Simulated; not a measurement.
# O2Se2La2Cu2, PBE: a self-consistent calculation at fixed positions

Program: an electronic-structure code (development build), plane waves with its own PAW datasets. The cell is a known structure type with other elements put in, then strained and with its atoms displaced. It was generated, and needn't be a real material.

## Input

Lengths are in Å, energies in eV and positions fractional. Keys for the starting density, mixing and convergence are left out.

```yaml
crystal:
  lattice:
    - [3.947038, -0.002703, -0.001224]
    - [-0.002703, 3.955262, -0.002326]
    - [-0.002609, -0.004957, 8.455653]
  atoms:
    - { symbol: O, position: [0.27621, 0.761508, 0.995957] }
    - { symbol: O, position: [0.74996, 0.264823, 0.004092] }
    - { symbol: Se, position: [0.232587, 0.235892, 0.655033] }
    - { symbol: Se, position: [0.774454, 0.772256, 0.339379] }
    - { symbol: La, position: [0.211337, 0.236486, 0.158275] }
    - { symbol: La, position: [0.744688, 0.781556, 0.841774] }
    - { symbol: Cu, position: [0.200885, 0.759447, 0.494496], spin: 1, spin_axis: [-0.22692, 0.60499, 0.76321] }
    - { symbol: Cu, position: [0.767401, 0.258272, 0.499812], spin: 1, spin_axis: [-0.5364, 0.67755, -0.50319] }
kpoints:
  mp_grid: { grid: [5, 5, 2], shift: [0.0, 0.0, 0.0] }
magnetization:
  noncollinear: true
  spin_orbit: false
scf:
  occupations: { method: fermi_dirac, width: 0.0183 }
hamiltonian:
  pseudopotentials: { kind: paw }
  xc: pbe
basis:
  ecutwfc: 420
```

## Result

- Free energy: -37833.1758 eV per cell, -4729.1470 eV per atom (its zero depends on the PAW datasets)
- Energy extrapolated to zero smearing: -37833.1758 eV per cell
- Valence electrons: 104
- k-points at the start of the run: 26
- Spin: spinor wavefunctions, with every site's spin moment under 0.01 μB

Electrons near each atom are the smooth valence density's integral over a sphere (radii in Å: O 0.95, Se 1.40, La 1.40, Cu 1.40). The spheres may overlap, only waves up to 11 Å⁻¹ are summed, and the values aren't ionic charges.

| Atom | Electrons |
|---|---|
| O 1 | 5.71 |
| O 2 | 5.70 |
| Se 3 | 15.40 |
| Se 4 | 15.50 |
| La 5 | 8.34 |
| La 6 | 8.33 |
| Cu 7 | 19.08 |
| Cu 8 | 18.97 |

Long-wave Fourier components of the smooth valence density, as its integral over the cell times exp(-iG·r), in electrons:

| h k l | d, Å | Re | Im |
|---|---|---|---|
| 0 0 1 | 8.456 | -31.0 | -0.95 |
| 0 0 2 | 4.228 | 27.9 | 0.81 |
| 0 1 0 | 3.955 | 4.59 | -0.17 |
| 1 0 0 | 3.947 | 10.4 | 0.83 |
| 0 1 -1 | 3.584 | -12.6 | 0.42 |
| 0 1 1 | 3.581 | 10.7 | 0.32 |
| 1 0 -1 | 3.577 | -19.6 | 1.76 |
| 1 0 1 | 3.576 | 2.71 | -2.01 |
| 0 1 -2 | 2.890 | 26.2 | -1.61 |
| 0 1 2 | 2.887 | -29.0 | 0.28 |
| 1 0 -2 | 2.886 | 28.4 | 0.28 |
| 1 0 2 | 2.884 | -21.0 | -0.28 |
| 0 0 3 | 2.818 | -6.06 | -0.43 |
| 1 -1 0 | 2.796 | -8.04 | -2.83 |

This state isn't known to be the ground state.
